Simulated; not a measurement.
# Ag2Na6Cl4, a composed functional: a self-consistent calculation at fixed positions

Program: an electronic-structure code (development build), plane waves with its own PAW datasets. The cell is a known structure type with other elements put in, then strained and with its atoms displaced. It was generated, and needn't be a real material.

## Input

Lengths are in Å, energies in eV and positions fractional. Keys for the starting density, mixing and convergence are left out.

```yaml
crystal:
  lattice:
    - [-0.045391, 0.06828, 7.114871]
    - [6.709021, 0.221305, -0.041995]
    - [3.595406, 6.691483, -3.516148]
  atoms:
    - { symbol: Ag, position: [0.000813, 0.010077, 0.985603] }
    - { symbol: Ag, position: [0.509318, 0.009375, 0.994317] }
    - { symbol: Na, position: [0.219568, 0.451149, 0.036943] }
    - { symbol: Na, position: [0.774996, 0.484874, 0.03289] }
    - { symbol: Cl, position: [0.138145, 0.160372, 0.264177] }
    - { symbol: Cl, position: [0.896863, 0.845502, 0.771909] }
    - { symbol: Cl, position: [0.337742, 0.367037, 0.730651] }
    - { symbol: Cl, position: [0.65079, 0.580978, 0.255894] }
    - { symbol: Na, position: [0.508264, 0.763507, 0.476177] }
    - { symbol: Na, position: [0.003525, 0.26174, 0.530492] }
    - { symbol: Na, position: [0.52277, 0.229164, 0.531942] }
    - { symbol: Na, position: [0.976198, 0.743224, 0.473987] }
kpoints:
  mp_grid: { grid: [3, 3, 3], shift: [0.5, 0.5, 0.0] }
magnetization:
  spin_polarized: false
scf:
  occupations: { method: fermi_dirac, width: 0.0116 }
  lower_state_search: "off"
hamiltonian:
  pseudopotentials: { kind: paw }
  xc:
    exchange: { pbe: { weight: 1.0, kappa: 0.659, mu: 0.2556 } }
    correlation: pbesol
basis:
  ecutwfc: 420
```

## Result

- Free energy: -28552.1247 eV per cell, -2379.3437 eV per atom (its zero depends on the PAW datasets)
- Energy extrapolated to zero smearing: -28552.1229 eV per cell
- Valence electrons: 120
- k-points at the start of the run: 14
- Spin: not polarised

Electrons near each atom are the smooth valence density's integral over a sphere (radii in Å: Ag 1.40, Na 1.40, Cl 1.28). The spheres may overlap, only waves up to 11 Å⁻¹ are summed, and the values aren't ionic charges.

| Atom | Electrons |
|---|---|
| Ag 1 | 18.02 |
| Ag 2 | 18.08 |
| Na 3 | 8.39 |
| Na 4 | 8.26 |
| Cl 5 | 6.26 |
| Cl 6 | 6.27 |
| Cl 7 | 6.32 |
| Cl 8 | 6.24 |
| Na 9 | 8.21 |
| Na 10 | 8.31 |
| Na 11 | 8.23 |
| Na 12 | 8.22 |

Long-wave Fourier components of the smooth valence density, as its integral over the cell times exp(-iG·r), in electrons:

| h k l | d, Å | Re | Im |
|---|---|---|---|
| 0 0 1 | 6.603 | 17.7 | -0.88 |
| 1 0 0 | 6.315 | 4.95 | 2.43 |
| 1 0 -1 | 6.212 | 1.99 | -1.67 |
| 0 1 1 | 6.139 | 21.3 | 3.10 |
| 0 1 0 | 5.820 | 16.4 | -6.89 |
| 1 -1 -1 | 4.910 | 0.96 | -0.21 |
| 1 1 0 | 4.844 | -10.0 | -0.11 |
| 1 1 1 | 4.025 | -19.3 | 1.88 |
| 1 -1 -2 | 4.008 | -21.8 | -1.03 |
| 1 -1 0 | 3.876 | 15.0 | -0.58 |
| 1 1 -1 | 3.796 | 17.2 | -0.79 |
| 0 1 2 | 3.796 | 6.65 | 8.47 |
| 1 0 1 | 3.777 | 4.27 | 0.77 |
| 1 0 -2 | 3.711 | 2.49 | 1.30 |

This state isn't known to be the ground state.
